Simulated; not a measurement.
# LuGa3Ag2Sb2Li4, r2SCAN: a self-consistent calculation at fixed positions

Program: an electronic-structure code (development build), plane waves with its own PAW datasets. The cell is a stack of two films. It was generated, and needn't be a real material.

## Input

Lengths are in Å, energies in eV and positions fractional. Keys for the starting density, mixing and convergence are left out.

```yaml
crystal:
  lattice:
    - [4.434053, -0.028295, 0.042143]
    - [0.040016, -5.848339, 0.011929]
    - [0.083964, -0.016806, 8.680684]
  atoms:
    - { symbol: Lu, position: [0.306673, 0.152136, 0.224943] }
    - { symbol: Ga, position: [0.810724, 0.884381, 0.077043] }
    - { symbol: Ga, position: [0.336588, 0.645405, 0.236212] }
    - { symbol: Ga, position: [0.785124, 0.404717, 0.066473] }
    - { symbol: Ag, position: [0.257121, 0.008502, 0.504405] }
    - { symbol: Ag, position: [0.773487, 0.506208, 0.794974] }
    - { symbol: Sb, position: [0.795707, 0.235103, 0.490636] }
    - { symbol: Sb, position: [0.286587, 0.77272, 0.792832] }
    - { symbol: Li, position: [0.30682, 0.492046, 0.509151] }
    - { symbol: Li, position: [0.774654, 0.005308, 0.790875] }
    - { symbol: Li, position: [0.789071, 0.76114, 0.50204] }
    - { symbol: Li, position: [0.300385, 0.255132, 0.800192] }
kpoints:
  mp_grid: { grid: [4, 3, 2], shift: [0.5, 0.0, 0.5] }
magnetization:
  spin_polarized: false
scf:
  occupations: { method: fermi_dirac }
  lower_state_search: "off"
hamiltonian:
  pseudopotentials: { kind: paw }
  xc: r2scan
basis:
  ecutwfc: 500
```

## Result

- Free energy: -55143.0840 eV per cell, -4595.2570 eV per atom (its zero depends on the PAW datasets)
- Energy extrapolated to zero smearing: -55143.0179 eV per cell
- Valence electrons: 144
- k-points at the start of the run: 12
- Spin: not polarised

Electrons near each atom are the smooth valence density's integral over a sphere (radii in Å: Lu 1.40, Ga 1.40, Ag 1.40, Sb 1.40, Li 1.40). The spheres may overlap, only waves up to 11 Å⁻¹ are summed, and the values aren't ionic charges.

| Atom | Electrons |
|---|---|
| Lu 1 | 22.93 |
| Ga 2 | 11.85 |
| Ga 3 | 11.93 |
| Ga 4 | 11.99 |
| Ag 5 | 18.45 |
| Ag 6 | 18.27 |
| Sb 7 | 13.35 |
| Sb 8 | 13.25 |
| Li 9 | 2.92 |
| Li 10 | 2.95 |
| Li 11 | 2.73 |
| Li 12 | 2.71 |

Long-wave Fourier components of the smooth valence density, as its integral over the cell times exp(-iG·r), in electrons:

| h k l | d, Å | Re | Im |
|---|---|---|---|
| 0 0 1 | 8.679 | -0.15 | -10.5 |
| 0 1 0 | 5.848 | 7.79 | -8.27 |
| 0 1 1 | 4.858 | -36.0 | -4.74 |
| 0 1 -1 | 4.841 | -0.35 | 28.6 |
| 1 0 0 | 4.433 | -4.74 | -8.08 |
| 0 0 2 | 4.340 | -12.2 | -8.14 |
| 1 0 1 | 3.979 | -19.9 | 28.3 |
| 1 0 -1 | 3.918 | 23.0 | 11.1 |
| 1 1 0 | 3.555 | 4.78 | -31.8 |
| 1 -1 0 | 3.511 | -7.35 | -28.8 |
| 0 1 2 | 3.491 | 11.2 | -17.8 |
| 0 1 -2 | 3.479 | 21.2 | -0.69 |
| 1 1 1 | 3.311 | 3.71 | 20.2 |
| 1 1 -1 | 3.270 | -17.9 | -4.04 |

This state isn't known to be the ground state.
